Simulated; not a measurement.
# F8Na2Au2, BLYP: a self-consistent calculation at fixed positions

Program: an electronic-structure code (development build), plane waves with its own PAW datasets. The cell is a known structure type with other elements put in, at an estimated volume, with no exact symmetry. It was generated, and needn't be a real material.

## Input

Lengths are in Å, energies in eV and positions fractional. Keys for the starting density, mixing and convergence are left out.

```yaml
crystal:
  lattice:
    - [-0.13899124, 5.72264349, -0.06476841]
    - [5.57726266, -0.13899124, -0.01766658]
    - [2.73556508, 2.85205875, -5.34310359]
  atoms:
    - { symbol: F, position: [0.80418, 0.318039, 0.713057] }
    - { symbol: F, position: [0.330248, 0.467908, 0.731534] }
    - { symbol: F, position: [0.452945, 0.940068, 0.728861] }
    - { symbol: F, position: [0.950599, 0.799411, 0.73092] }
    - { symbol: F, position: [0.674624, 0.526064, 0.310981] }
    - { symbol: F, position: [0.1929, 0.674344, 0.266968] }
    - { symbol: F, position: [0.04823, 0.207515, 0.255132] }
    - { symbol: F, position: [0.542496, 0.02665, 0.286792] }
    - { symbol: Na, position: [0.251079, 0.228625, 0.498121] }
    - { symbol: Na, position: [0.757835, 0.746205, 0.493984] }
    - { symbol: Au, position: [0.507147, 0.999967, 0.983569] }
    - { symbol: Au, position: [0.996176, 0.499481, 0.995145] }
kpoints:
  mp_grid: { grid: [4, 4, 4], shift: [0.5, 0.5, 0.5] }
magnetization:
  spin_polarized: false
scf:
  occupations: { method: fermi_dirac, width: 0.1437 }
  lower_state_search: "off"
hamiltonian:
  pseudopotentials: { kind: paw }
  xc: blyp
basis:
  ecutwfc: 420
```

## Result

- Free energy: -35815.7426 eV per cell, -2984.6452 eV per atom (its zero depends on the PAW datasets)
- Energy extrapolated to zero smearing: -35815.7343 eV per cell
- Valence electrons: 112
- k-points at the start of the run: 32
- Spin: not polarised

Electrons near each atom are the smooth valence density's integral over a sphere (radii in Å: F 0.96, Na 1.40, Au 1.40). The spheres may overlap, only waves up to 11 Å⁻¹ are summed, and the values aren't ionic charges.

| Atom | Electrons |
|---|---|
| F 1 | 6.68 |
| F 2 | 6.63 |
| F 3 | 6.65 |
| F 4 | 6.67 |
| F 5 | 6.61 |
| F 6 | 6.65 |
| F 7 | 6.66 |
| F 8 | 6.61 |
| Na 9 | 8.31 |
| Na 10 | 8.40 |
| Au 11 | 17.82 |
| Au 12 | 17.73 |

Long-wave Fourier components of the smooth valence density, as the integral over the cell of the density times exp(-iG·r), in electrons:

| h k l | d, Å | Re | Im |
|---|---|---|---|
| 0 0 1 | 5.301 | 6.88 | 1.99 |
| 1 0 1 | 5.080 | 0.59 | -3.25 |
| 1 0 0 | 4.984 | -1.43 | 1.08 |
| 0 1 1 | 4.947 | -1.25 | 0.85 |
| 0 1 0 | 4.918 | -1.45 | 0.89 |
| 1 -1 0 | 4.092 | -23.5 | -0.05 |
| 1 1 1 | 3.895 | -21.8 | 2.03 |
| 1 -1 1 | 3.257 | -34.4 | 2.00 |
| 1 -1 -1 | 3.222 | -38.1 | 4.43 |
| 1 1 2 | 3.170 | -36.5 | -6.24 |
| 1 1 0 | 3.108 | -35.6 | -1.32 |
| 1 0 2 | 3.037 | -1.26 | -2.56 |
| 0 1 2 | 2.994 | -0.66 | -0.41 |
| 1 0 -1 | 2.975 | 2.52 | -0.02 |

This state isn't known to be the ground state.
